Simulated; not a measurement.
# Cs3P6Tb, PBE: a self-consistent calculation at fixed positions

Program: an electronic-structure code (development build), plane waves with its own PAW datasets. The cell is disordered. It was generated, and needn't be a real material.

## Input

Lengths are in Å, energies in eV and positions fractional. Keys for the starting density, mixing and convergence are left out.

```yaml
crystal:
  lattice:
    - [7.39344, 0.162338, 1.266959]
    - [-1.073908, 7.018457, 0.389869]
    - [-0.131543, -0.424931, 5.801568]
  atoms:
    - { symbol: Cs, position: [0.581127, 0.832586, 0.407923] }
    - { symbol: Cs, position: [0.670022, 0.358413, 0.857244] }
    - { symbol: Cs, position: [0.227587, 0.634715, 0.967607] }
    - { symbol: P, position: [0.138234, 0.119308, 0.909086] }
    - { symbol: P, position: [0.048129, 0.300861, 0.544909] }
    - { symbol: P, position: [0.910172, 0.20245, 0.210655] }
    - { symbol: P, position: [0.355299, 0.145292, 0.23128] }
    - { symbol: P, position: [0.819124, 0.960373, 0.919561] }
    - { symbol: P, position: [0.891935, 0.523593, 0.374181] }
    - { symbol: Tb, position: [0.066888, 0.896369, 0.501581] }
kpoints:
  mp_grid: { grid: [3, 3, 3], shift: [0.5, 0.0, 0.0] }
magnetization:
  spin_polarized: false
scf:
  occupations: { method: fermi_dirac }
  lower_state_search: "off"
hamiltonian:
  pseudopotentials: { kind: paw }
  xc: pbe
basis:
  ecutwfc: 420
```

## Result

- Free energy: -31485.2448 eV per cell, -3148.5245 eV per atom (its zero depends on the PAW datasets)
- Energy extrapolated to zero smearing: -31484.7724 eV per cell
- Valence electrons: 76
- k-points at the start of the run: 14
- Spin: not polarised

Electrons near each atom are the smooth valence density's integral over a sphere (radii in Å: Cs 1.40, P 1.39, Tb 1.40). The spheres may overlap, only waves up to 11 Å⁻¹ are summed, and the values aren't ionic charges.

| Atom | Electrons |
|---|---|
| Cs 1 | 6.72 |
| Cs 2 | 6.75 |
| Cs 3 | 6.71 |
| P 4 | 4.35 |
| P 5 | 4.38 |
| P 6 | 4.50 |
| P 7 | 4.19 |
| P 8 | 4.35 |
| P 9 | 4.43 |
| Tb 10 | 16.90 |

Long-wave Fourier components of the smooth valence density, as its integral over the cell times exp(-iG·r), in electrons:

| h k l | d, Å | Re | Im |
|---|---|---|---|
| 1 0 0 | 7.373 | 19.7 | -3.17 |
| 0 1 0 | 7.061 | 13.4 | 3.63 |
| 0 0 1 | 5.758 | -9.58 | -2.38 |
| 1 -1 0 | 5.428 | 3.51 | -6.95 |
| 1 0 1 | 4.892 | -12.7 | 2.88 |
| 1 1 0 | 4.824 | 13.6 | -2.67 |
| 0 1 1 | 4.469 | -9.68 | -13.7 |
| 0 1 -1 | 4.455 | -12.3 | -8.26 |
| 1 0 -1 | 4.251 | -11.1 | 0.79 |
| 1 -1 1 | 4.171 | -4.31 | 10.9 |
| 1 1 1 | 3.887 | -4.06 | 13.1 |
| 1 -1 -1 | 3.760 | -8.20 | 7.07 |
| 2 0 0 | 3.686 | 5.60 | -12.9 |
| 1 1 -1 | 3.534 | 1.14 | -3.68 |

This state isn't known to be the ground state.
